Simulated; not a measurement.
# As2Os3Lu, a composed functional: a self-consistent calculation at fixed positions

Program: an electronic-structure code (development build), plane waves with its own PAW datasets. The cell is a known structure type with other elements put in, then strained and with its atoms displaced. It was generated, and needn't be a real material.

## Input

Lengths are in Å, energies in eV and positions fractional. Keys for the starting density, mixing and convergence are left out.

```yaml
crystal:
  lattice:
    - [6.240344, 0.004443, -0.060733]
    - [-3.116324, 5.213642, -0.000704]
    - [-0.034113, -0.020152, 3.391558]
  atoms:
    - { symbol: As, position: [0.351608, 0.669342, 0.99413] }
    - { symbol: As, position: [0.669647, 0.325157, 0.044477] }
    - { symbol: Os, position: [0.558267, 0.033563, 0.437735] }
    - { symbol: Os, position: [0.502801, 0.501156, 0.524557] }
    - { symbol: Os, position: [0.952382, 0.466811, 0.493312] }
    - { symbol: Lu, position: [0.000694, 0.977613, 0.94902] }
kpoints:
  mp_grid: { grid: [4, 4, 5], shift: [0.0, 0.0, 0.0] }
magnetization:
  spin_polarized: false
scf:
  occupations: { method: tetrahedron }
  lower_state_search: "off"
hamiltonian:
  pseudopotentials: { kind: paw }
  xc: { exchange: rpbe, correlation: lyp }
basis:
  ecutwfc: 420
```

## Result

- Free energy: -58604.0861 eV per cell, -9767.3477 eV per atom (its zero depends on the PAW datasets)
- Valence electrons: 103
- k-points at the start of the run: 42
- Spin: not polarised

Electrons near each atom are the smooth valence density's integral over a sphere (radii in Å: As 1.40, Os 1.40, Lu 1.40). The spheres may overlap, only waves up to 11 Å⁻¹ are summed, and the values aren't ionic charges.

| Atom | Electrons |
|---|---|
| As 1 | 14.63 |
| As 2 | 15.83 |
| Os 3 | 15.44 |
| Os 4 | 15.02 |
| Os 5 | 15.24 |
| Lu 6 | 22.67 |

Long-wave Fourier components of the smooth valence density, as its integral over the cell times exp(-iG·r), in electrons:

| h k l | d, Å | Re | Im |
|---|---|---|---|
| 1 0 0 | 5.358 | -5.29 | 9.79 |
| 1 -1 0 | 5.352 | -4.23 | -1.36 |
| 0 1 0 | 5.216 | -3.93 | -2.58 |
| 0 0 1 | 3.391 | 8.64 | 0.33 |
| 2 -1 0 | 3.120 | 27.5 | -13.9 |
| 1 1 0 | 3.039 | 30.5 | 1.69 |
| 1 -2 0 | 3.036 | 27.2 | -8.54 |
| 1 0 -1 | 2.896 | 9.27 | -13.2 |
| 1 -1 -1 | 2.878 | 15.7 | -13.2 |
| 0 1 -1 | 2.858 | 20.1 | 3.89 |
| 1 -1 1 | 2.850 | 12.9 | 10.1 |
| 1 0 1 | 2.836 | 17.0 | 2.47 |
| 0 1 1 | 2.828 | 11.4 | 7.73 |
| 2 0 0 | 2.679 | 28.8 | -0.07 |

This state isn't known to be the ground state.
